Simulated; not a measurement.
# LuBi2O4BrC, LC-ωPBE: a self-consistent calculation at fixed positions

Program: an electronic-structure code (development build), plane waves with its own PAW datasets. The cell is a crystal's, with a point defect. It was generated, and needn't be a real material.

## Input

Lengths are in Å, energies in eV and positions fractional. Keys for the starting density, mixing and convergence are left out.

```yaml
crystal:
  lattice:
    - [3.853001, -0.005697, 0.006318]
    - [-0.005697, 3.838605, -0.001848]
    - [0.015002, -0.004389, 9.176937]
  atoms:
    - { symbol: Lu, position: [0.996742, 0.987912, 0.99118] }
    - { symbol: Bi, position: [0.491319, 0.47531, 0.71702] }
    - { symbol: Bi, position: [0.506624, 0.510307, 0.276488] }
    - { symbol: O, position: [0.49044, 0.974349, 0.855679] }
    - { symbol: O, position: [0.99372, 0.466466, 0.858409] }
    - { symbol: O, position: [0.51311, 0.999583, 0.139668] }
    - { symbol: O, position: [0.019592, 0.489208, 0.13753] }
    - { symbol: Br, position: [0.030353, 0.013938, 0.486741] }
    - { symbol: C, position: [0.503523, 0.775646, 0.508762] }
kpoints:
  mp_grid: { grid: [3, 3, 1], shift: [0, 0, 0] }
magnetization:
  spin_polarized: false
scf:
  occupations: { method: fermi_dirac }
hamiltonian:
  pseudopotentials: { kind: paw }
  xc: lc_wpbe
total_charge: 1
basis:
  ecutwfc: 420
```

## Result

The hybrid ran on the mesh above. Its free energy and density were then corrected to a 5×5×2 mesh, by adding the change that a PBE run showed between the two meshes.

- Free energy: -44810.4279 eV per cell, -4978.9364 eV per atom (its zero depends on the PAW datasets)
- Valence electrons: 89
- k-points at the start of the run: 5
- Spin: not polarised

Electrons near each atom are the smooth valence density's integral over a sphere (radii in Å: Lu 1.40, Bi 1.40, O 0.95, Br 1.40, C 1.06). The spheres may overlap, only waves up to 11 Å⁻¹ are summed, and the values aren't ionic charges.

| Atom | Electrons |
|---|---|
| Lu 1 | 22.89 |
| Bi 2 | 12.62 |
| Bi 3 | 12.60 |
| O 4 | 5.66 |
| O 5 | 5.65 |
| O 6 | 5.64 |
| O 7 | 5.62 |
| Br 8 | 6.15 |
| C 9 | 3.52 |

Long-wave Fourier components of the smooth valence density, as its integral over the cell times exp(-iG·r), in electrons:

| h k l | d, Å | Re | Im |
|---|---|---|---|
| 0 0 1 | 9.177 | 23.5 | 1.08 |
| 0 0 2 | 4.588 | 3.78 | 1.76 |
| 1 0 0 | 3.853 | 1.09 | -0.72 |
| 0 1 0 | 3.839 | 4.62 | 2.41 |
| 1 0 1 | 3.557 | 22.2 | 1.50 |
| 1 0 -1 | 3.548 | 20.8 | 0.18 |
| 0 1 -1 | 3.542 | 16.4 | -2.01 |
| 0 1 1 | 3.540 | 19.7 | -0.05 |
| 0 0 3 | 3.059 | 4.35 | 2.43 |
| 1 0 2 | 2.955 | 31.5 | 3.20 |
| 1 0 -2 | 2.946 | 32.0 | -3.17 |
| 0 1 -2 | 2.946 | 34.1 | 1.16 |
| 0 1 2 | 2.943 | 32.9 | 6.73 |
| 1 -1 0 | 2.723 | 15.6 | 2.65 |

This state isn't known to be the ground state.
